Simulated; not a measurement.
# Ga3InI, revPBE0: a self-consistent calculation at fixed positions

Program: an electronic-structure code (development build), plane waves with its own PAW datasets. The cell is a known structure type with other elements put in, at an estimated volume. It was generated, and needn't be a real material.

## Input

Lengths are in Å, energies in eV and positions fractional. Keys for the starting density, mixing and convergence are left out.

```yaml
crystal:
  lattice:
    - [4.896722, 0.0, 0.0]
    - [0.0, 4.896722, 0.0]
    - [0.0, 0.0, 4.896722]
  atoms:
    - { symbol: Ga, position: [0.5, 0.5, 0.0] }
    - { symbol: Ga, position: [0.0, 0.5, 0.5] }
    - { symbol: Ga, position: [0.5, 0.0, 0.5] }
    - { symbol: In, position: [0.0, 0.0, 0.0] }
    - { symbol: I, position: [0.5, 0.5, 0.5] }
kpoints:
  mp_grid: { grid: [2, 2, 2], shift: [0, 0, 0] }
magnetization:
  spin_polarized: false
scf:
  occupations: { method: fermi_dirac }
hamiltonian:
  pseudopotentials: { kind: paw }
  xc: revpbe0
basis:
  ecutwfc: 420
```

## Result

The hybrid ran on the mesh above. Its free energy and density were then corrected to a 4×4×4 mesh, by adding the change that a revPBE run showed between the two meshes.

- Free energy: -24479.8886 eV per cell, -4895.9777 eV per atom (its zero depends on the PAW datasets)
- Valence electrons: 69
- k-points at the start of the run: 4
- Spin: not polarised

Electrons near each atom are the smooth valence density's integral over a sphere (radii in Å: Ga 1.40, In 1.40, I 1.40). The spheres may overlap, only waves up to 11 Å⁻¹ are summed, and the values aren't ionic charges.

| Atom | Electrons |
|---|---|
| Ga 1 | 12.02 |
| Ga 2 | 12.02 |
| Ga 3 | 12.02 |
| In 4 | 11.22 |
| I 5 | 15.68 |

Long-wave Fourier components of the smooth valence density, as its integral over the cell times exp(-iG·r), in electrons:

| h k l | d, Å | Re | Im |
|---|---|---|---|
| 0 0 1 | 4.897 | -14.2 | 0.00 |
| 0 1 0 | 4.897 | -14.2 | 0.00 |
| 1 0 0 | 4.897 | -14.2 | 0.00 |
| 0 1 1 | 3.462 | 9.88 | 0.00 |
| 0 1 -1 | 3.462 | 9.88 | 0.00 |
| 1 0 1 | 3.462 | 9.88 | 0.00 |
| 1 0 -1 | 3.462 | 9.88 | 0.00 |
| 1 1 0 | 3.462 | 9.88 | 0.00 |
| 1 -1 0 | 3.462 | 9.88 | 0.00 |
| 1 1 1 | 2.827 | 23.8 | 0.00 |
| 1 1 -1 | 2.827 | 23.8 | 0.00 |
| 1 -1 1 | 2.827 | 23.8 | 0.00 |
| 1 -1 -1 | 2.827 | 23.8 | 0.00 |
| 0 0 2 | 2.448 | 38.4 | 0.00 |

This state isn't known to be the ground state.
